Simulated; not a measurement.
# CoP2, a composed functional: a self-consistent calculation at fixed positions

Program: an electronic-structure code (development build), plane waves with its own PAW datasets. The cell is a known structure type with other elements put in, at an estimated volume. It was generated, and needn't be a real material.

## Input

Lengths are in Å, energies in eV and positions fractional. Keys for the starting density, mixing and convergence are left out.

```yaml
crystal:
  lattice:
    - [1.60990828, 2.78844077, 0.0]
    - [-1.60990828, 2.78844077, 0.0]
    - [0.0, 0.0, 5.328071]
  atoms:
    - { symbol: Co, position: [0.0, 0.0, 0.0], spin: 3.0 }
    - { symbol: P, position: [0.33333, 0.33334, 0.25] }
    - { symbol: P, position: [0.66667, 0.66666, 0.75] }
kpoints:
  mp_grid: { grid: [6, 6, 4], shift: [0, 0, 0] }
magnetization:
  spin_polarized: true
scf:
  occupations: { method: fermi_dirac }
hamiltonian:
  pseudopotentials: { kind: paw }
  xc:
    exchange: pbe
    correlation: pbe
    exx: [{ coeff: 0.292, omega: 0.498 }, { coeff: 0.045 }]
basis:
  ecutwfc: 420
```

## Result

- Free energy: -6635.3546 eV per cell, -2211.7849 eV per atom (its zero depends on the PAW datasets)
- Energy extrapolated to zero smearing: -6635.3363 eV per cell
- Valence electrons: 27
- k-points at the start of the run: 24
- Spin: collinear
- Total spin moment of the cell: about 0.7 μB

Electrons near each atom are the smooth valence density's integral over a sphere (radii in Å: Co 1.39, P 1.39). The spheres may overlap, only waves up to 11 Å⁻¹ are summed, and the values aren't ionic charges. The spin moments are the program's own, from other spheres that don't overlap.

| Atom | Electrons | Spin moment, μB |
|---|---|---|
| Co 1 | 17.35 | 1.10 |
| P 2 | 4.39 | -0.10 |
| P 3 | 4.39 | -0.10 |

Long-wave Fourier components of the smooth valence density, as its integral over the cell times exp(-iG·r), in electrons:

| h k l | d, Å | Re | Im |
|---|---|---|---|
| 0 0 1 | 5.328 | 15.3 | 0.00 |
| 0 1 0 | 2.788 | 10.7 | 0.00 |
| 1 0 0 | 2.788 | 10.7 | 0.00 |
| 1 1 0 | 2.788 | 10.7 | 0.00 |
| 0 0 2 | 2.664 | 9.34 | 0.00 |
| 0 1 1 | 2.471 | 9.54 | 0.00 |
| 0 1 -1 | 2.471 | 12.9 | 0.00 |
| 1 0 1 | 2.471 | 9.56 | 0.00 |
| 1 0 -1 | 2.471 | 12.9 | 0.00 |
| 1 1 1 | 2.471 | 12.9 | 0.00 |
| 1 1 -1 | 2.471 | 9.54 | 0.00 |
| 0 1 2 | 1.926 | 9.34 | 0.00 |
| 0 1 -2 | 1.926 | 9.43 | 0.00 |
| 1 0 2 | 1.926 | 9.41 | 0.00 |

This state isn't known to be the ground state.
